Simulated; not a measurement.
# Si2Ni2Sr3, r2SCAN: a self-consistent calculation at fixed positions

Program: an electronic-structure code (development build), plane waves with its own PAW datasets. The cell is a known structure type with other elements put in, then strained and with its atoms displaced. It was generated, and needn't be a real material.

## Input

Lengths are in Å, energies in eV and positions fractional. Keys for the starting density, mixing and convergence are left out.

```yaml
crystal:
  lattice:
    - [0.045406, -0.013028, 4.756686]
    - [4.0528, -0.018295, 0.038301]
    - [1.961014, 9.366332, -2.384831]
  atoms:
    - { symbol: Si, position: [0.391661, 0.563613, 0.740968] }
    - { symbol: Si, position: [0.66233, 0.410754, 0.256542] }
    - { symbol: Ni, position: [0.394786, 0.093212, 0.886826] }
    - { symbol: Ni, position: [0.566915, 0.913062, 0.189244] }
    - { symbol: Sr, position: [0.957046, 0.524749, 0.98279] }
    - { symbol: Sr, position: [0.121669, 0.782153, 0.390794] }
    - { symbol: Sr, position: [0.821023, 0.147238, 0.642969] }
kpoints:
  mp_grid: { grid: [4, 5, 2], shift: [0.5, 0.0, 0.0] }
magnetization:
  spin_polarized: false
scf:
  occupations: { method: fermi_dirac }
  lower_state_search: "off"
hamiltonian:
  pseudopotentials: { kind: paw }
  xc: r2scan
basis:
  ecutwfc: 500
```

## Result

- Free energy: -23635.0641 eV per cell, -3376.4377 eV per atom (its zero depends on the PAW datasets)
- Energy extrapolated to zero smearing: -23634.9945 eV per cell
- Valence electrons: 74
- k-points at the start of the run: 20
- Spin: not polarised

Electrons near each atom are the smooth valence density's integral over a sphere (radii in Å: Si 1.40, Ni 1.38, Sr 1.40). The spheres may overlap, only waves up to 11 Å⁻¹ are summed, and the values aren't ionic charges.

| Atom | Electrons |
|---|---|
| Si 1 | 3.37 |
| Si 2 | 3.67 |
| Ni 3 | 17.54 |
| Ni 4 | 17.84 |
| Sr 5 | 8.03 |
| Sr 6 | 8.08 |
| Sr 7 | 8.07 |

Long-wave Fourier components of the smooth valence density, as its integral over the cell times exp(-iG·r), in electrons:

| h k l | d, Å | Re | Im |
|---|---|---|---|
| 0 0 1 | 9.369 | 15.8 | -2.50 |
| 0 0 2 | 4.684 | -7.84 | 6.18 |
| 1 0 -1 | 4.616 | -22.0 | -7.89 |
| 1 0 0 | 4.604 | -15.9 | 0.53 |
| 0 1 0 | 3.968 | 20.9 | 1.30 |
| 0 1 1 | 3.953 | 24.0 | -6.72 |
| 1 0 -2 | 3.794 | -5.49 | -7.40 |
| 1 0 1 | 3.774 | -5.52 | 1.07 |
| 0 1 -1 | 3.413 | -11.6 | -1.39 |
| 0 1 2 | 3.385 | -6.19 | -3.34 |
| 0 0 3 | 3.123 | -8.35 | 16.8 |
| 1 1 0 | 3.114 | -21.5 | 0.11 |
| 1 -1 -1 | 3.056 | -18.5 | -11.5 |
| 1 1 -1 | 2.964 | -24.9 | -8.76 |

This state isn't known to be the ground state.
